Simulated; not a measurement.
# NiMn, PBEsol with spin-orbit coupling: a self-consistent calculation at fixed positions

Program: an electronic-structure code (development build), plane waves with its own PAW datasets. The cell is a known structure type with other elements put in, at an estimated volume. It was generated, and needn't be a real material.

## Input

Lengths are in Å, energies in eV and positions fractional. Keys for the starting density, mixing and convergence are left out.

```yaml
crystal:
  lattice:
    - [2.95065373, 0.0, 0.0]
    - [0.0, 2.95065373, 0.0]
    - [0.0, 0.0, 2.95065373]
  atoms:
    - { symbol: Ni, position: [0.0, 0.0, 0.0], spin: 1.2, spin_axis: [0.81341, 0.01968, 0.58136] }
    - { symbol: Mn, position: [0.5, 0.5, 0.5], spin: 2.69, spin_axis: [0.09379, -0.13192, -0.98681] }
kpoints:
  mp_grid: { grid: [6, 6, 6], shift: [0.0, 0.0, 0.0] }
magnetization:
  noncollinear: true
  spin_orbit: true
scf:
  occupations: { method: fermi_dirac, width: 0.0996 }
hamiltonian:
  pseudopotentials: { kind: paw_fr }
  xc: pbesol
basis:
  ecutwfc: 420
```

## Result

The moments were held by a constraint that the input above leaves out: spin_locking {"lock_directions": true}.

- Free energy: -9673.7896 eV per cell, -4836.8948 eV per atom (its zero depends on the PAW datasets)
- Energy extrapolated to zero smearing: -9673.7489 eV per cell
- Valence electrons: 33
- k-points at the start of the run: 112
- Spin: spinor wavefunctions
- Total spin moment of the cell: about (0.3, -0.5, -3.7) μB

Electrons near each atom are the smooth valence density's integral over a sphere (radii in Å: Ni 1.38, Mn 1.40). The spheres may overlap, only waves up to 11 Å⁻¹ are summed, and the values aren't ionic charges. The spin moments are the program's own, under a smooth weight round each atom that overlaps its neighbours', so an atom can show some of a neighbour's spin and they needn't add up to the total.

| Atom | Electrons | Spin moment (x, y, z), μB |
|---|---|---|
| Ni 1 | 17.79 | 0.01, -0.01, -0.10 |
| Mn 2 | 14.57 | 0.32, -0.45, -3.34 |

Long-wave Fourier components of the smooth valence density, as its integral over the cell times exp(-iG·r), in electrons:

| h k l | d, Å | Re | Im |
|---|---|---|---|
| 0 0 1 | 2.951 | 3.26 | 0.00 |
| 0 1 0 | 2.951 | 3.26 | 0.00 |
| 1 0 0 | 2.951 | 3.26 | 0.00 |
| 0 1 1 | 2.086 | 18.6 | 0.00 |
| 0 1 -1 | 2.086 | 18.6 | 0.00 |
| 1 0 1 | 2.086 | 18.6 | 0.00 |
| 1 0 -1 | 2.086 | 18.6 | 0.00 |
| 1 1 0 | 2.086 | 18.6 | 0.00 |
| 1 -1 0 | 2.086 | 18.6 | 0.00 |
| 1 1 1 | 1.704 | 2.73 | 0.00 |
| 1 1 -1 | 1.704 | 2.73 | 0.00 |
| 1 -1 1 | 1.704 | 2.73 | 0.00 |
| 1 -1 -1 | 1.704 | 2.73 | 0.00 |
| 0 0 2 | 1.475 | 12.7 | 0.00 |
